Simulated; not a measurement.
# TiO3La, PBE +U: a self-consistent calculation at fixed positions

Program: an electronic-structure code (development build), plane waves with its own PAW datasets. The cell is a known structure type with other elements put in, at an estimated volume. It was generated, and needn't be a real material.

## Input

Lengths are in Å, energies in eV and positions fractional. Keys for the starting density, mixing and convergence are left out.

```yaml
crystal:
  lattice:
    - [4.12988767, 0.0, 0.0]
    - [0.0, 4.12988767, 0.0]
    - [0.0, 0.0, 4.12988767]
  atoms:
    - { symbol: Ti, position: [0.0, 0.0, 0.0], spin: 1.0 }
    - { symbol: O, position: [0.5, 0.0, 0.0] }
    - { symbol: O, position: [0.0, 0.5, 0.0] }
    - { symbol: O, position: [0.0, 0.0, 0.5] }
    - { symbol: La, position: [0.5, 0.5, 0.5] }
kpoints:
  mp_grid: { grid: [4, 4, 4], shift: [0.5, 0.5, 0.5] }
magnetization:
  spin_polarized: true
scf:
  occupations: { method: fermi_dirac, width: 0.0343 }
hamiltonian:
  pseudopotentials: { kind: paw }
  xc: pbe
  hubbard:
    sites: [{ species: Ti, l: d, u_eff: 3.61 }]
    projectors: all-electron-ortho-atomic
basis:
  ecutwfc: 420
```

## Result

- Free energy: -10457.1412 eV per cell, -2091.4282 eV per atom (its zero depends on the PAW datasets)
- Energy extrapolated to zero smearing: -10457.1411 eV per cell
- Valence electrons: 41
- k-points at the start of the run: 32 (the crystal's symmetry wasn't imposed)
- Spin: collinear
- Total spin moment of the cell: about 1.0 μB

Electrons near each atom are the smooth valence density's integral over a sphere (radii in Å: Ti 1.40, O 0.95, La 1.40). The spheres may overlap, only waves up to 11 Å⁻¹ are summed, and the values aren't ionic charges. The spin moments are the program's own, from other spheres that don't overlap.

| Atom | Electrons | Spin moment, μB |
|---|---|---|
| Ti 1 | 11.35 | 0.69 |
| O 2 | 5.67 | 0.00 |
| O 3 | 5.67 | 0.00 |
| O 4 | 5.67 | 0.00 |
| La 5 | 7.98 | 0.05 |

Eigenvalues of the Hubbard occupation matrices (spin up; spin down):

- Ti 1 3d: 0.11 0.11 0.22 0.22 0.94; 0.08 0.09 0.09 0.21 0.21

Long-wave Fourier components of the smooth valence density, as the integral over the cell of the density times exp(-iG·r), in electrons:

| h k l | d, Å | Re | Im |
|---|---|---|---|
| 0 0 1 | 4.130 | 8.05 | 0.00 |
| 0 1 0 | 4.130 | 8.05 | 0.00 |
| 1 0 0 | 4.130 | 8.05 | 0.00 |
| 0 1 1 | 2.920 | 6.47 | 0.00 |
| 0 1 -1 | 2.920 | 6.32 | 0.00 |
| 1 0 1 | 2.920 | 6.32 | 0.00 |
| 1 0 -1 | 2.920 | 6.47 | 0.00 |
| 1 1 0 | 2.920 | 6.47 | 0.00 |
| 1 -1 0 | 2.920 | 6.32 | 0.00 |
| 1 1 1 | 2.384 | -7.83 | 0.00 |
| 1 1 -1 | 2.384 | -7.83 | 0.00 |
| 1 -1 1 | 2.384 | -7.98 | 0.00 |
| 1 -1 -1 | 2.384 | -7.83 | 0.00 |
| 0 0 2 | 2.065 | 16.1 | 0.00 |

This state isn't known to be the ground state.
